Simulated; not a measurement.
# LiRuF6, a composed functional: a self-consistent calculation at fixed positions

Program: an electronic-structure code (development build), plane waves with its own PAW datasets. The cell is a known structure type with other elements put in, at an estimated volume. It was generated, and needn't be a real material.

## Input

Lengths are in Å, energies in eV and positions fractional. Keys for the starting density, mixing and convergence are left out.

```yaml
crystal:
  lattice:
    - [2.508319, 4.344536, 0.0]
    - [-2.508319, 4.344536, 0.0]
    - [-2.508319, 1.448176, 4.501761]
  atoms:
    - { symbol: Li, position: [0.5, 0.0, 0.5] }
    - { symbol: Ru, position: [0.0, 0.0, 0.0] }
    - { symbol: F, position: [0.238, 0.1248, 0.7609] }
    - { symbol: F, position: [0.6372, 0.4771, 0.7609] }
    - { symbol: F, position: [0.8857, 0.8763, 0.7609] }
    - { symbol: F, position: [0.762, 0.8752, 0.2391] }
    - { symbol: F, position: [0.3628, 0.5229, 0.2391] }
    - { symbol: F, position: [0.1143, 0.1237, 0.2391] }
kpoints:
  mp_grid: { grid: [4, 5, 4], shift: [0.0, 0.5, 0.5] }
magnetization:
  spin_polarized: false
scf:
  occupations: { method: methfessel_paxton, width: 0.0487 }
  lower_state_search: "off"
hamiltonian:
  pseudopotentials: { kind: paw }
  xc: { exchange: r2scan, correlation: pbe }
basis:
  ecutwfc: 500
```

## Result

- Free energy: -10953.5790 eV per cell, -1369.1974 eV per atom (its zero depends on the PAW datasets)
- Energy extrapolated to zero smearing: -10953.5788 eV per cell
- Valence electrons: 61
- k-points at the start of the run: 40
- Spin: not polarised

Electrons near each atom are the smooth valence density's integral over a sphere (radii in Å: Li 1.40, Ru 1.40, F 0.96). The spheres may overlap, only waves up to 11 Å⁻¹ are summed, and the values aren't ionic charges.

| Atom | Electrons |
|---|---|
| Li 1 | 3.34 |
| Ru 2 | 16.34 |
| F 3 | 6.75 |
| F 4 | 6.75 |
| F 5 | 6.75 |
| F 6 | 6.75 |
| F 7 | 6.75 |
| F 8 | 6.75 |

Long-wave Fourier components of the smooth valence density, as its integral over the cell times exp(-iG·r), in electrons:

| h k l | d, Å | Re | Im |
|---|---|---|---|
| 0 0 1 | 4.502 | 12.5 | 0.00 |
| 1 1 0 | 4.136 | 11.6 | 0.00 |
| 0 1 1 | 4.136 | 11.6 | 0.00 |
| 1 0 0 | 4.136 | 11.6 | 0.00 |
| 0 1 0 | 3.654 | 17.8 | 0.00 |
| 1 0 -1 | 3.654 | 17.8 | 0.00 |
| 1 1 1 | 3.654 | 17.8 | 0.00 |
| 1 1 -1 | 2.666 | 5.89 | 0.00 |
| 0 1 2 | 2.666 | 5.89 | 0.00 |
| 1 0 1 | 2.666 | 5.89 | 0.00 |
| 1 2 1 | 2.508 | -4.12 | 0.00 |
| 1 -1 -1 | 2.508 | -4.12 | 0.00 |
| 2 1 0 | 2.508 | -4.12 | 0.00 |
| 0 1 -1 | 2.294 | 4.33 | 0.00 |

This state isn't known to be the ground state.
